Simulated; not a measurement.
# Lu6K6S12, a composed functional: a self-consistent calculation at fixed positions

Program: an electronic-structure code (development build), plane waves with its own PAW datasets. The cell is a slab in vacuum. It was generated, and needn't be a real material.

## Input

Lengths are in Å, energies in eV and positions fractional. Keys for the starting density, mixing and convergence are left out.

```yaml
crystal:
  lattice:
    - [7.465111, 0.0, 0.0]
    - [-1.017908, 3.728699, 0.0]
    - [0.0, 0.0, 28.67376]
  atoms:
    - { symbol: Lu, position: [0.503942, 0.307254, 0.049488] }
    - { symbol: Lu, position: [0.586943, 0.822883, 0.167451] }
    - { symbol: Lu, position: [0.666945, 0.395815, 0.27404] }
    - { symbol: Lu, position: [0.757257, 0.963027, 0.398897] }
    - { symbol: Lu, position: [0.788834, 0.534562, 0.506818] }
    - { symbol: Lu, position: [0.888952, 0.022784, 0.619101] }
    - { symbol: K, position: [0.064661, 0.65947, 0.098248] }
    - { symbol: K, position: [0.111293, 0.165012, 0.215835] }
    - { symbol: K, position: [0.175325, 0.602942, 0.335806] }
    - { symbol: K, position: [0.277868, 0.174241, 0.448267] }
    - { symbol: K, position: [0.32562, 0.768985, 0.566843] }
    - { symbol: K, position: [0.357571, 0.181773, 0.679981] }
    - { symbol: S, position: [0.724029, 0.033866, 0.085376] }
    - { symbol: S, position: [0.753815, 0.394302, 0.191208] }
    - { symbol: S, position: [0.831428, 0.96855, 0.30365] }
    - { symbol: S, position: [0.954766, 0.507451, 0.427642] }
    - { symbol: S, position: [0.996077, 0.041004, 0.53851] }
    - { symbol: S, position: [0.085455, 0.626646, 0.658436] }
    - { symbol: S, position: [0.325363, 0.746981, 0.005061] }
    - { symbol: S, position: [0.36078, 0.148726, 0.125623] }
    - { symbol: S, position: [0.4358, 0.660361, 0.24091] }
    - { symbol: S, position: [0.519045, 0.408366, 0.367117] }
    - { symbol: S, position: [0.612817, 0.882423, 0.478701] }
    - { symbol: S, position: [0.644951, 0.453575, 0.577032] }
kpoints:
  mp_grid: { grid: [3, 5, 1], shift: [0.0, 0.0, 0.0] }
magnetization:
  spin_polarized: false
scf:
  occupations: { method: cold, width: 0.0192 }
  lower_state_search: "off"
hamiltonian:
  pseudopotentials: { kind: paw }
  xc:
    exchange: { pbe: { weight: 1.0, kappa: 0.54, mu: 0.1327 } }
    correlation: pbe
basis:
  ecutwfc: 420
```

## Result

- Free energy: -107350.4313 eV per cell, -4472.9346 eV per atom (its zero depends on the PAW datasets)
- Energy extrapolated to zero smearing: -107350.4316 eV per cell
- Valence electrons: 276
- k-points at the start of the run: 8
- Spin: not polarised

Electrons near each atom are the smooth valence density's integral over a sphere (radii in Å: Lu 1.40, K 1.40, S 1.32). The spheres may overlap, only waves up to 11 Å⁻¹ are summed, and the values aren't ionic charges.

| Atom | Electrons |
|---|---|
| Lu 1 | 23.05 |
| Lu 2 | 23.30 |
| Lu 3 | 23.24 |
| Lu 4 | 23.07 |
| Lu 5 | 23.56 |
| Lu 6 | 22.92 |
| K 7 | 7.92 |
| K 8 | 7.89 |
| K 9 | 7.86 |
| K 10 | 7.89 |
| K 11 | 7.89 |
| K 12 | 7.91 |
| S 13 | 5.44 |
| S 14 | 5.68 |
| S 15 | 5.55 |
| S 16 | 5.54 |
| S 17 | 5.57 |
| S 18 | 5.39 |
| S 19 | 5.22 |
| S 20 | 5.48 |
| S 21 | 5.55 |
| S 22 | 5.36 |
| S 23 | 5.64 |
| S 24 | 5.51 |

Long-wave Fourier components of the smooth valence density, as its integral over the cell times exp(-iG·r), in electrons:

| h k l | d, Å | Re | Im |
|---|---|---|---|
| 0 0 1 | 28.674 | -60.2 | -86.5 |
| 0 0 2 | 14.337 | 24.4 | -56.3 |
| 0 0 3 | 9.558 | 0.74 | -0.69 |
| 1 0 0 | 7.202 | -29.4 | 67.8 |
| 0 0 4 | 7.168 | -10.0 | -9.34 |
| 1 0 1 | 6.985 | -10.7 | -2.57 |
| 1 0 -1 | 6.985 | -79.9 | -81.7 |
| 1 0 2 | 6.435 | -0.72 | 14.5 |
| 1 0 -2 | 6.435 | 10.5 | -3.79 |
| 1 0 3 | 5.752 | -7.61 | -0.65 |
| 1 0 -3 | 5.752 | 15.8 | -36.5 |
| 0 0 5 | 5.735 | 10.2 | -30.4 |
| 1 0 4 | 5.080 | -18.9 | 6.25 |
| 1 0 -4 | 5.080 | -24.9 | -5.08 |

This state isn't known to be the ground state.
